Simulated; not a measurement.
# LaP, r2SCAN: a self-consistent calculation at fixed positions

Program: an electronic-structure code (development build), plane waves with its own PAW datasets. The cell is a known structure type with other elements put in, at an estimated volume. It was generated, and needn't be a real material.

## Input

Lengths are in Å, energies in eV and positions fractional. Keys for the starting density, mixing and convergence are left out.

```yaml
crystal:
  lattice:
    - [0.0, 2.894001, 2.894001]
    - [2.894001, 0.0, 2.894001]
    - [2.894001, 2.894001, 0.0]
  atoms:
    - { symbol: La, position: [0.0, 0.0, 0.0] }
    - { symbol: P, position: [0.5, 0.5, 0.5] }
kpoints:
  mp_grid: { grid: [5, 5, 5], shift: [0.0, 0.0, 0.0] }
magnetization:
  spin_polarized: false
scf:
  occupations: { method: fermi_dirac }
  lower_state_search: "off"
hamiltonian:
  pseudopotentials: { kind: paw }
  xc: r2scan
basis:
  ecutwfc: 500
```

## Result

- Free energy: -7027.1746 eV per cell, -3513.5873 eV per atom (its zero depends on the PAW datasets)
- Energy extrapolated to zero smearing: -7027.1636 eV per cell
- Valence electrons: 16
- k-points at the start of the run: 10
- Spin: not polarised

Electrons near each atom are the smooth valence density's integral over a sphere (radii in Å: La 1.40, P 1.39). The spheres may overlap, only waves up to 11 Å⁻¹ are summed, and the values aren't ionic charges.

| Atom | Electrons |
|---|---|
| La 1 | 8.28 |
| P 2 | 4.72 |

Long-wave Fourier components of the smooth valence density, as its integral over the cell times exp(-iG·r), in electrons:

| h k l | d, Å | Re | Im |
|---|---|---|---|
| 0 0 1 | 3.342 | 2.42 | 0.00 |
| 0 1 0 | 3.342 | 2.42 | 0.00 |
| 1 0 0 | 3.342 | 2.42 | 0.00 |
| 1 1 1 | 3.342 | 2.42 | 0.00 |
| 0 1 1 | 2.894 | 5.50 | 0.00 |
| 1 0 1 | 2.894 | 5.50 | 0.00 |
| 1 1 0 | 2.894 | 5.50 | 0.00 |
| 1 2 1 | 2.046 | 1.87 | 0.00 |
| 2 1 1 | 2.046 | 1.87 | 0.00 |
| 0 1 -1 | 2.046 | 1.87 | 0.00 |
| 1 0 -1 | 2.046 | 1.87 | 0.00 |
| 1 1 2 | 2.046 | 1.87 | 0.00 |
| 1 -1 0 | 2.046 | 1.87 | 0.00 |
| 0 1 2 | 1.745 | 0.79 | 0.00 |

This state isn't known to be the ground state.
